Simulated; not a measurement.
# Cd2H4O4, r2SCAN: a self-consistent calculation at fixed positions

Program: an electronic-structure code (development build), plane waves with its own PAW datasets. The cell is strained, with displaced atoms. It was generated, and needn't be a real material.

## Input

Lengths are in Å, energies in eV and positions fractional. Keys for the starting density, mixing and convergence are left out.

```yaml
crystal:
  lattice:
    - [-0.068539, -0.020285, 3.406451]
    - [5.601351, -0.025871, 0.034558]
    - [2.743059, 5.085138, 1.689414]
  atoms:
    - { symbol: Cd, position: [0.849033, 0.855999, 0.30951] }
    - { symbol: Cd, position: [0.149571, 0.162167, 0.694745] }
    - { symbol: H, position: [0.164003, 0.663433, 0.682188] }
    - { symbol: H, position: [0.839946, 0.357726, 0.317956] }
    - { symbol: H, position: [0.819291, 0.486865, 0.002402] }
    - { symbol: O, position: [0.507542, 0.124094, 0.997135] }
    - { symbol: O, position: [0.220261, 0.59786, 0.555944] }
    - { symbol: O, position: [0.778335, 0.153427, 0.447547] }
    - { symbol: H, position: [0.248735, 0.663653, 0.009264] }
    - { symbol: O, position: [0.934771, 0.674328, 0.000181] }
kpoints:
  mp_grid: { grid: [6, 4, 4], shift: [0.0, 0.0, 0.0] }
magnetization:
  spin_polarized: false
scf:
  occupations: { method: fermi_dirac }
  lower_state_search: "off"
hamiltonian:
  pseudopotentials: { kind: paw }
  xc: r2scan
basis:
  ecutwfc: 500
```

## Result

- Free energy: -18872.8413 eV per cell, -1887.2841 eV per atom (its zero depends on the PAW datasets)
- Energy extrapolated to zero smearing: -18872.8388 eV per cell
- Valence electrons: 68
- k-points at the start of the run: 52
- Spin: not polarised

Electrons near each atom are the smooth valence density's integral over a sphere (radii in Å: Cd 1.40, H 0.66, O 0.95). The spheres may overlap, only waves up to 11 Å⁻¹ are summed, and the values aren't ionic charges.

| Atom | Electrons |
|---|---|
| Cd 1 | 18.73 |
| Cd 2 | 18.75 |
| H 3 | 1.09 |
| H 4 | 0.93 |
| H 5 | 0.73 |
| O 6 | 5.54 |
| O 7 | 5.88 |
| O 8 | 5.83 |
| H 9 | 0.78 |
| O 10 | 5.82 |

Long-wave Fourier components of the smooth valence density, as its integral over the cell times exp(-iG·r), in electrons:

| h k l | d, Å | Re | Im |
|---|---|---|---|
| 0 0 1 | 5.108 | -10.6 | 0.32 |
| 0 1 0 | 4.931 | 17.6 | -1.07 |
| 0 1 1 | 4.892 | 17.6 | -1.13 |
| 1 0 0 | 3.243 | 18.6 | 2.10 |
| 1 0 1 | 3.220 | 17.3 | 1.80 |
| 1 -1 0 | 2.929 | 14.8 | 0.19 |
| 0 1 -1 | 2.922 | -21.2 | 5.27 |
| 0 1 2 | 2.898 | -20.8 | 6.37 |
| 1 1 1 | 2.893 | 12.6 | -1.96 |
| 0 2 1 | 2.800 | 24.5 | -2.64 |
| 0 0 2 | 2.554 | -3.61 | 0.40 |
| 1 -1 -1 | 2.547 | -6.01 | -12.5 |
| 1 -1 1 | 2.535 | -6.87 | -12.5 |
| 1 1 0 | 2.533 | -7.79 | 10.9 |

This state isn't known to be the ground state.
